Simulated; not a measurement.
# F6KAgCs2, r2SCAN: a self-consistent calculation at fixed positions

Program: an electronic-structure code (development build), plane waves with its own PAW datasets. The cell is strained, with displaced atoms. It was generated, and needn't be a real material.

## Input

Lengths are in Å, energies in eV and positions fractional. Keys for the starting density, mixing and convergence are left out.

```yaml
crystal:
  lattice:
    - [-0.046158, 4.322127, 4.583034]
    - [4.48156, -0.035101, 4.571977]
    - [4.525216, 4.354726, -0.078758]
  atoms:
    - { symbol: F, position: [0.775963, 0.224782, 0.233066] }
    - { symbol: F, position: [0.246992, 0.765328, 0.210997] }
    - { symbol: F, position: [0.19866, 0.779527, 0.785018] }
    - { symbol: F, position: [0.815299, 0.181634, 0.732293] }
    - { symbol: F, position: [0.231538, 0.250806, 0.756327] }
    - { symbol: F, position: [0.781641, 0.761272, 0.224816] }
    - { symbol: K, position: [0.534089, 0.428669, 0.540472] }
    - { symbol: Ag, position: [0.959768, 0.026427, 0.004006] }
    - { symbol: Cs, position: [0.271997, 0.2488, 0.224747] }
    - { symbol: Cs, position: [0.746351, 0.780075, 0.753552] }
kpoints:
  mp_grid: { grid: [4, 4, 4], shift: [0.0, 0.5, 0.5] }
magnetization:
  spin_polarized: false
scf:
  occupations: { method: fermi_dirac, width: 0.0849 }
  lower_state_search: "off"
hamiltonian:
  pseudopotentials: { kind: paw }
  xc: r2scan
basis:
  ecutwfc: 500
```

## Result

- Free energy: -25380.7689 eV per cell, -2538.0769 eV per atom (its zero depends on the PAW datasets)
- Energy extrapolated to zero smearing: -25380.6685 eV per cell
- Valence electrons: 88
- k-points at the start of the run: 32
- Spin: not polarised

Electrons near each atom are the smooth valence density's integral over a sphere (radii in Å: F 0.96, K 1.40, Ag 1.40, Cs 1.40). The spheres may overlap, only waves up to 11 Å⁻¹ are summed, and the values aren't ionic charges.

| Atom | Electrons |
|---|---|
| F 1 | 6.73 |
| F 2 | 6.65 |
| F 3 | 6.66 |
| F 4 | 6.80 |
| F 5 | 6.69 |
| F 6 | 6.70 |
| K 7 | 8.10 |
| Ag 8 | 18.37 |
| Cs 9 | 6.69 |
| Cs 10 | 6.71 |

Long-wave Fourier components of the smooth valence density, as the integral over the cell of the density times exp(-iG·r), in electrons:

| h k l | d, Å | Re | Im |
|---|---|---|---|
| 0 0 1 | 5.249 | 14.6 | 1.57 |
| 1 0 0 | 5.199 | 15.6 | 5.07 |
| 0 1 0 | 5.185 | 16.6 | -5.21 |
| 1 1 1 | 5.131 | 10.3 | 1.17 |
| 1 1 0 | 4.616 | 24.1 | 5.98 |
| 0 1 1 | 4.526 | 23.8 | 3.98 |
| 1 0 1 | 4.356 | 23.5 | 1.07 |
| 1 0 -1 | 3.264 | 13.9 | -1.53 |
| 1 2 1 | 3.200 | 12.5 | 3.88 |
| 0 1 -1 | 3.192 | 12.8 | 2.28 |
| 2 1 1 | 3.144 | 12.9 | 4.01 |
| 1 -1 0 | 3.140 | 13.9 | 4.75 |
| 1 1 2 | 3.137 | 14.1 | -3.70 |
| 1 1 -1 | 2.790 | 7.75 | -0.34 |

This state isn't known to be the ground state.
